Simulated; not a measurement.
# KCl, PBE: a self-consistent calculation at fixed positions

Program: an electronic-structure code (development build), plane waves with its own PAW datasets. The system is an isolated atom, molecule or cluster in a periodic box.

## Input

Lengths are in Å, energies in eV and positions fractional. Keys for the starting density, mixing and convergence are left out.

```yaml
crystal:
  lattice:
    - [9.870988, 0.0, 0.0]
    - [0.0, 8.790487, 0.0]
    - [0.0, 0.0, 9.727018]
  atoms:
    - { symbol: K, position: [0.388287632, 0.562641233, 0.594387737], spin: 1.0 }
    - { symbol: Cl, position: [0.611712368, 0.437358767, 0.405612263], spin: 1.0 }
kpoints:
  mp_grid: { grid: [1, 1, 1], shift: [0.0, 0.0, 0.0] }
magnetization:
  spin_polarized: true
scf:
  occupations: { method: fermi_dirac, width: 0.0648 }
hamiltonian:
  pseudopotentials: { kind: paw }
  xc: pbe
basis:
  ecutwfc: 420
```

## Result

- Free energy: -2619.1619 eV per cell, -1309.5810 eV per atom (its zero depends on the PAW datasets)
- Energy extrapolated to zero smearing: -2619.1619 eV per cell
- Valence electrons: 16
- k-points at the start of the run: 1
- Spin: collinear, with every site's spin moment under 0.01 μB

Electrons near each atom are the smooth valence density's integral over a sphere (radii in Å: K 1.40, Cl 1.28). The spheres may overlap, only waves up to 11 Å⁻¹ are summed, and the values aren't ionic charges.

| Atom | Electrons |
|---|---|
| K 1 | 7.77 |
| Cl 2 | 6.14 |

Long-wave Fourier components of the smooth valence density, as its integral over the cell times exp(-iG·r), in electrons:

| h k l | d, Å | Re | Im |
|---|---|---|---|
| 1 0 0 | 9.871 | -11.5 | -0.38 |
| 0 0 1 | 9.727 | -12.5 | 0.34 |
| 0 1 0 | 8.790 | -13.7 | 0.25 |
| 1 0 1 | 6.928 | 14.0 | 0.09 |
| 1 0 -1 | 6.928 | 3.96 | 0.72 |
| 1 1 0 | 6.565 | 13.3 | 0.27 |
| 1 -1 0 | 6.565 | 6.45 | 0.73 |
| 0 1 1 | 6.522 | 7.72 | -0.70 |
| 0 1 -1 | 6.522 | 13.6 | 0.18 |
| 1 1 1 | 5.441 | -12.6 | 0.30 |
| 1 1 -1 | 5.441 | -8.16 | -0.81 |
| 1 -1 1 | 5.441 | -11.5 | -0.51 |
| 1 -1 -1 | 5.441 | 1.40 | -0.91 |
| 2 0 0 | 4.936 | 2.17 | 1.07 |

This state isn't known to be the ground state.
